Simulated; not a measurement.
# NiF5Pt, r2SCAN: a self-consistent calculation at fixed positions

Program: an electronic-structure code (development build), plane waves with its own PAW datasets. The cell is a crystal's, with a point defect. It was generated, and needn't be a real material.

## Input

Lengths are in Å, energies in eV and positions fractional. Keys for the starting density, mixing and convergence are left out.

```yaml
crystal:
  lattice:
    - [4.811699, -0.044154, 0.10702]
    - [-2.444088, 4.244772, 0.03105]
    - [-2.319607, 1.519955, 4.443542]
  atoms:
    - { symbol: Ni, position: [0.545071, 0.522633, 0.522992] }
    - { symbol: F, position: [0.222512, 0.077472, 0.715111] }
    - { symbol: F, position: [0.858924, 0.392671, 0.749655] }
    - { symbol: F, position: [0.767023, 0.878608, 0.254453] }
    - { symbol: F, position: [0.146786, 0.604792, 0.311041] }
    - { symbol: F, position: [0.407371, 0.261959, 0.249426] }
    - { symbol: Pt, position: [0.993486, 0.989166, 0.002081] }
kpoints:
  mp_grid: { grid: [5, 5, 4], shift: [0.5, 0.0, 0.5] }
magnetization:
  spin_polarized: false
scf:
  occupations: { method: fermi_dirac, width: 0.0665 }
  lower_state_search: "off"
hamiltonian:
  pseudopotentials: { kind: paw }
  xc: r2scan
total_charge: -1
basis:
  ecutwfc: 500
```

## Result

- Free energy: -22418.0203 eV per cell, -3202.5743 eV per atom (its zero depends on the PAW datasets)
- Energy extrapolated to zero smearing: -22417.9881 eV per cell
- Valence electrons: 72
- k-points at the start of the run: 50
- Spin: not polarised

Electrons near each atom are the smooth valence density's integral over a sphere (radii in Å: Ni 1.38, F 0.96, Pt 1.40). The spheres may overlap, only waves up to 11 Å⁻¹ are summed, and the values aren't ionic charges.

| Atom | Electrons |
|---|---|
| Ni 1 | 18.83 |
| F 2 | 6.78 |
| F 3 | 6.87 |
| F 4 | 6.96 |
| F 5 | 6.77 |
| F 6 | 6.77 |
| Pt 7 | 17.58 |

Long-wave Fourier components of the smooth valence density, as its integral over the cell times exp(-iG·r), in electrons:

| h k l | d, Å | Re | Im |
|---|---|---|---|
| 0 0 1 | 4.463 | -5.27 | -3.93 |
| 1 0 0 | 4.025 | 2.83 | 1.31 |
| 1 -1 -1 | 3.997 | -7.01 | 5.27 |
| 0 1 0 | 3.978 | -2.01 | -1.79 |
| 0 1 1 | 3.637 | 34.6 | -3.19 |
| 1 -1 0 | 3.596 | 27.1 | -7.66 |
| 1 0 -1 | 3.433 | 25.2 | -4.17 |
| 1 0 1 | 2.682 | 19.2 | 2.48 |
| 1 -1 -2 | 2.597 | 23.3 | 10.7 |
| 0 1 -1 | 2.572 | 15.7 | -0.79 |
| 1 -2 -1 | 2.449 | 9.23 | 4.69 |
| 1 1 0 | 2.408 | 12.6 | -0.63 |
| 2 -1 -1 | 2.404 | 4.48 | -7.56 |
| 0 1 2 | 2.304 | -6.13 | 5.47 |

This state isn't known to be the ground state.
